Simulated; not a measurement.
# Pb2B7N2F2, PBE: a self-consistent calculation at fixed positions

Program: an electronic-structure code (development build), plane waves with its own PAW datasets. The cell is a known structure type with other elements put in, at an estimated volume. It was generated, and needn't be a real material.

## Input

Lengths are in Å, energies in eV and positions fractional. Keys for the starting density, mixing and convergence are left out.

```yaml
crystal:
  lattice:
    - [-4.994117, 0.0, 0.0]
    - [0.0, 0.0, 4.740662]
    - [0.0, 7.271733, 2.370331]
  atoms:
    - { symbol: Pb, position: [0.0, 0.11948, 0.75804] }
    - { symbol: Pb, position: [0.0, 0.87752, 0.24196] }
    - { symbol: B, position: [0.5, 0.2883, 0.7654] }
    - { symbol: B, position: [0.5, 0.0537, 0.2346] }
    - { symbol: B, position: [0.2881, 0.6774, 0.6252] }
    - { symbol: B, position: [0.7119, 0.3026, 0.3748] }
    - { symbol: B, position: [0.7119, 0.6774, 0.6252] }
    - { symbol: B, position: [0.2881, 0.3026, 0.3748] }
    - { symbol: "N", position: [0.5, 0.5503, 0.6754] }
    - { symbol: "N", position: [0.5, 0.2257, 0.3246] }
    - { symbol: F, position: [0.746, 0.768, 0.0] }
    - { symbol: F, position: [0.254, 0.768, 0.0] }
    - { symbol: B, position: [0.0, 0.282, 0.0] }
kpoints:
  mp_grid: { grid: [4, 4, 3], shift: [0.0, 0.0, 0.0] }
magnetization:
  spin_polarized: false
scf:
  occupations: { method: tetrahedron }
  lower_state_search: "off"
hamiltonian:
  pseudopotentials: { kind: paw }
  xc: pbe
basis:
  ecutwfc: 420
```

## Result

- Free energy: -27261.5964 eV per cell, -2097.0459 eV per atom (its zero depends on the PAW datasets)
- Valence electrons: 73
- k-points at the start of the run: 21
- Spin: not polarised

Electrons near each atom are the smooth valence density's integral over a sphere (radii in Å: Pb 1.40, B 1.15, N 1.02, F 0.96). The spheres may overlap, only waves up to 11 Å⁻¹ are summed, and the values aren't ionic charges.

| Atom | Electrons |
|---|---|
| Pb 1 | 12.06 |
| Pb 2 | 12.06 |
| B 3 | 3.77 |
| B 4 | 3.77 |
| B 5 | 3.70 |
| B 6 | 3.70 |
| B 7 | 3.70 |
| B 8 | 3.70 |
| N 9 | 6.23 |
| N 10 | 6.23 |
| F 11 | 6.63 |
| F 12 | 6.63 |
| B 13 | 2.34 |

Long-wave Fourier components of the smooth valence density, as its integral over the cell times exp(-iG·r), in electrons:

| h k l | d, Å | Re | Im |
|---|---|---|---|
| 0 0 1 | 7.272 | 6.39 | 0.00 |
| 1 0 0 | 4.994 | 8.56 | 0.00 |
| 0 1 0 | 4.507 | 11.0 | 5.25 |
| 0 1 1 | 4.507 | 11.0 | 5.25 |
| 1 0 1 | 4.117 | 6.61 | 0.00 |
| 1 0 -1 | 4.117 | 6.61 | 0.00 |
| 0 0 2 | 3.636 | -11.6 | 0.00 |
| 0 1 2 | 3.389 | 0.43 | 16.5 |
| 0 1 -1 | 3.389 | 0.43 | 16.5 |
| 1 1 0 | 3.346 | 13.9 | 2.72 |
| 1 1 1 | 3.346 | 13.9 | 2.72 |
| 1 -1 0 | 3.346 | 13.9 | -2.72 |
| 1 -1 -1 | 3.346 | 13.9 | -2.72 |
| 1 0 2 | 2.939 | -7.03 | 0.00 |

This state isn't known to be the ground state.
